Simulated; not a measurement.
# Fe2Al4F8, a composed functional: a self-consistent calculation at fixed positions

Program: an electronic-structure code (development build), plane waves with its own PAW datasets. The cell is a known structure type with other elements put in, at an estimated volume. It was generated, and needn't be a real material.

## Input

Lengths are in Å, energies in eV and positions fractional. Keys for the starting density, mixing and convergence are left out.

```yaml
crystal:
  lattice:
    - [0.0, 4.17187711, 4.17187711]
    - [4.17187711, 0.0, 4.17187711]
    - [4.17187711, 4.17187711, 0.0]
  atoms:
    - { symbol: Fe, position: [0.125, 0.125, 0.125] }
    - { symbol: Fe, position: [0.875, 0.875, 0.875] }
    - { symbol: Al, position: [0.5, 0.5, 0.5] }
    - { symbol: Al, position: [0.0, 0.5, 0.5] }
    - { symbol: Al, position: [0.5, 0.5, 0.0] }
    - { symbol: Al, position: [0.5, 0.0, 0.5] }
    - { symbol: F, position: [0.2638, 0.2638, 0.2638] }
    - { symbol: F, position: [0.2914, 0.7362, 0.7362] }
    - { symbol: F, position: [0.2638, 0.2638, 0.7086] }
    - { symbol: F, position: [0.7362, 0.2914, 0.7362] }
    - { symbol: F, position: [0.7086, 0.2638, 0.2638] }
    - { symbol: F, position: [0.7362, 0.7362, 0.7362] }
    - { symbol: F, position: [0.2638, 0.7086, 0.2638] }
    - { symbol: F, position: [0.7362, 0.7362, 0.2914] }
kpoints:
  mp_grid: { grid: [4, 4, 4], shift: [0.0, 0.0, 0.0] }
magnetization:
  spin_polarized: false
scf:
  occupations: { method: fermi_dirac }
  lower_state_search: "off"
hamiltonian:
  pseudopotentials: { kind: paw }
  xc: { exchange: pbe, correlation: lda }
basis:
  ecutwfc: 420
```

## Result

- Free energy: -17747.7738 eV per cell, -1267.6981 eV per atom (its zero depends on the PAW datasets)
- Energy extrapolated to zero smearing: -17747.6346 eV per cell
- Valence electrons: 100
- k-points at the start of the run: 8
- Spin: not polarised

Electrons near each atom are the smooth valence density's integral over a sphere (radii in Å: Fe 1.40, Al 1.40, F 0.96). The spheres may overlap, only waves up to 11 Å⁻¹ are summed, and the values aren't ionic charges.

| Atom | Electrons |
|---|---|
| Fe 1 | 15.87 |
| Fe 2 | 15.87 |
| Al 3 | 2.96 |
| Al 4 | 2.96 |
| Al 5 | 2.96 |
| Al 6 | 2.96 |
| F 7 | 6.84 |
| F 8 | 6.84 |
| F 9 | 6.84 |
| F 10 | 6.84 |
| F 11 | 6.84 |
| F 12 | 6.84 |
| F 13 | 6.84 |
| F 14 | 6.84 |

Long-wave Fourier components of the smooth valence density, as its integral over the cell times exp(-iG·r), in electrons:

| h k l | d, Å | Re | Im |
|---|---|---|---|
| 0 0 1 | 4.817 | 10.5 | 0.00 |
| 0 1 0 | 4.817 | 10.5 | 0.00 |
| 1 0 0 | 4.817 | 10.5 | 0.00 |
| 1 1 1 | 4.817 | -10.5 | 0.00 |
| 0 1 -1 | 2.950 | 24.2 | 0.00 |
| 1 0 -1 | 2.950 | 24.2 | 0.00 |
| 1 1 2 | 2.950 | -24.2 | 0.00 |
| 1 -1 0 | 2.950 | 24.2 | 0.00 |
| 1 2 1 | 2.950 | -24.2 | 0.00 |
| 2 1 1 | 2.950 | -24.2 | 0.00 |
| 0 1 2 | 2.516 | -13.0 | 0.00 |
| 0 2 1 | 2.516 | -13.0 | 0.00 |
| 1 0 2 | 2.516 | -13.0 | 0.00 |
| 1 1 -1 | 2.516 | 13.0 | 0.00 |

This state isn't known to be the ground state.
